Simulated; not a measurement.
# Be8Fe4, PBE: a self-consistent calculation at fixed positions

Program: an electronic-structure code (development build), plane waves with its own PAW datasets. The cell is strained, with displaced atoms. It was generated, and needn't be a real material.

## Input

Lengths are in Å, energies in eV and positions fractional. Keys for the starting density, mixing and convergence are left out.

```yaml
crystal:
  lattice:
    - [4.216983, 0.001819, -0.010015]
    - [-2.106916, 3.62029, 0.024988]
    - [-0.016294, 0.03754, 6.805652]
  atoms:
    - { symbol: Be, position: [0.824615, 0.714695, 0.258432] }
    - { symbol: Be, position: [0.19616, 0.85149, 0.731825] }
    - { symbol: Be, position: [0.283532, 0.085784, 0.250438] }
    - { symbol: Be, position: [0.216899, 0.337534, 0.755994] }
    - { symbol: Be, position: [0.823502, 0.171023, 0.262917] }
    - { symbol: Be, position: [0.633365, 0.820608, 0.712833] }
    - { symbol: Be, position: [0.974197, 0.980316, 0.988664] }
    - { symbol: Be, position: [0.958638, 0.992938, 0.515084] }
    - { symbol: Fe, position: [0.316806, 0.669573, 0.063901] }
    - { symbol: Fe, position: [0.635971, 0.321437, 0.556034] }
    - { symbol: Fe, position: [0.324236, 0.662931, 0.430663] }
    - { symbol: Fe, position: [0.697469, 0.377883, 0.934044] }
kpoints:
  mp_grid: { grid: [5, 5, 3], shift: [0.5, 0.0, 0.5] }
magnetization:
  spin_polarized: false
scf:
  occupations: { method: fermi_dirac }
  lower_state_search: "off"
hamiltonian:
  pseudopotentials: { kind: paw }
  xc: pbe
basis:
  ecutwfc: 420
```

## Result

- Free energy: -18664.2214 eV per cell, -1555.3518 eV per atom (its zero depends on the PAW datasets)
- Energy extrapolated to zero smearing: -18664.0030 eV per cell
- Valence electrons: 80
- k-points at the start of the run: 38
- Spin: not polarised

Electrons near each atom are the smooth valence density's integral over a sphere (radii in Å: Be 1.31, Fe 1.40). The spheres may overlap, only waves up to 11 Å⁻¹ are summed, and the values aren't ionic charges.

| Atom | Electrons |
|---|---|
| Be 1 | 2.74 |
| Be 2 | 2.67 |
| Be 3 | 2.68 |
| Be 4 | 2.67 |
| Be 5 | 2.61 |
| Be 6 | 2.80 |
| Be 7 | 2.51 |
| Be 8 | 2.79 |
| Fe 9 | 15.97 |
| Fe 10 | 16.12 |
| Fe 11 | 16.16 |
| Fe 12 | 15.92 |

Long-wave Fourier components of the smooth valence density, as its integral over the cell times exp(-iG·r), in electrons:

| h k l | d, Å | Re | Im |
|---|---|---|---|
| 0 0 1 | 6.805 | -0.89 | -0.75 |
| 1 0 0 | 3.646 | -20.8 | -1.30 |
| 1 -1 0 | 3.643 | -21.7 | -2.00 |
| 0 1 0 | 3.621 | -23.7 | 2.33 |
| 0 0 2 | 3.403 | 30.7 | 1.30 |
| 1 -1 -1 | 3.225 | -16.0 | -2.23 |
| 1 0 1 | 3.216 | -10.6 | 0.60 |
| 1 0 -1 | 3.212 | 19.1 | 1.92 |
| 0 1 1 | 3.211 | 11.6 | 1.93 |
| 1 -1 1 | 3.199 | 13.8 | 1.68 |
| 0 1 -1 | 3.182 | -17.3 | 3.46 |
| 1 -1 -2 | 2.499 | -13.4 | -1.72 |
| 0 1 2 | 2.493 | -15.7 | -3.27 |
| 1 0 2 | 2.489 | -14.5 | 1.90 |

This state isn't known to be the ground state.
